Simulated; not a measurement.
# Os8Zr4, PBE: a self-consistent calculation at fixed positions

Program: an electronic-structure code (development build), plane waves with its own PAW datasets. The cell is disordered. It was generated, and needn't be a real material.

## Input

Lengths are in Å, energies in eV and positions fractional. Keys for the starting density, mixing and convergence are left out.

```yaml
crystal:
  lattice:
    - [6.916378, -0.109286, -0.053864]
    - [-0.478989, 5.598826, 0.370972]
    - [0.234412, 0.834466, 5.874586]
  atoms:
    - { symbol: Os, position: [0.143037, 0.110089, 0.800794] }
    - { symbol: Os, position: [0.40565, 0.664109, 0.174058] }
    - { symbol: Os, position: [0.0308, 0.364026, 0.427775] }
    - { symbol: Os, position: [0.638149, 0.875696, 0.420567] }
    - { symbol: Os, position: [0.412848, 0.257826, 0.046569] }
    - { symbol: Os, position: [0.678714, 0.370926, 0.583996] }
    - { symbol: Zr, position: [0.953676, 0.727614, 0.653866] }
    - { symbol: Zr, position: [0.795331, 0.618686, 0.128468] }
    - { symbol: Zr, position: [0.788723, 0.144578, 0.005412] }
    - { symbol: Zr, position: [0.335771, 0.558028, 0.641673] }
    - { symbol: Os, position: [0.105394, 0.995295, 0.239225] }
    - { symbol: Os, position: [0.482057, 0.96368, 0.787278] }
kpoints:
  mp_grid: { grid: [3, 4, 3], shift: [0.5, 0.5, 0.0] }
magnetization:
  spin_polarized: false
scf:
  occupations: { method: fermi_dirac }
  lower_state_search: "off"
hamiltonian:
  pseudopotentials: { kind: paw }
  xc: pbe
basis:
  ecutwfc: 420
```

## Result

- Free energy: -107804.5555 eV per cell, -8983.7130 eV per atom (its zero depends on the PAW datasets)
- Energy extrapolated to zero smearing: -107804.3646 eV per cell
- Valence electrons: 176
- k-points at the start of the run: 18
- Spin: not polarised

Electrons near each atom are the smooth valence density's integral over a sphere (radii in Å: Os 1.40, Zr 1.40). The spheres may overlap, only waves up to 11 Å⁻¹ are summed, and the values aren't ionic charges.

| Atom | Electrons |
|---|---|
| Os 1 | 15.10 |
| Os 2 | 14.86 |
| Os 3 | 14.89 |
| Os 4 | 14.97 |
| Os 5 | 14.99 |
| Os 6 | 14.92 |
| Zr 7 | 10.33 |
| Zr 8 | 10.28 |
| Zr 9 | 10.39 |
| Zr 10 | 10.42 |
| Os 11 | 14.87 |
| Os 12 | 15.12 |

Long-wave Fourier components of the smooth valence density, as its integral over the cell times exp(-iG·r), in electrons:

| h k l | d, Å | Re | Im |
|---|---|---|---|
| 1 0 0 | 6.873 | -9.51 | -1.90 |
| 0 0 1 | 5.809 | -3.59 | -0.90 |
| 0 1 0 | 5.483 | 9.32 | -5.69 |
| 1 0 1 | 4.553 | -9.26 | -16.6 |
| 1 -1 0 | 4.535 | 7.42 | 3.67 |
| 0 1 1 | 4.473 | 26.8 | -3.36 |
| 1 0 -1 | 4.328 | -14.3 | -6.73 |
| 1 1 0 | 4.074 | -3.13 | -15.5 |
| 1 -1 -1 | 3.837 | -0.48 | -2.57 |
| 1 1 1 | 3.666 | 0.35 | -1.48 |
| 0 1 -1 | 3.632 | 5.37 | -14.0 |
| 2 0 0 | 3.436 | 10.8 | -4.43 |
| 1 -1 1 | 3.359 | 20.5 | -21.4 |
| 1 1 -1 | 3.081 | 10.8 | 8.72 |

This state isn't known to be the ground state.
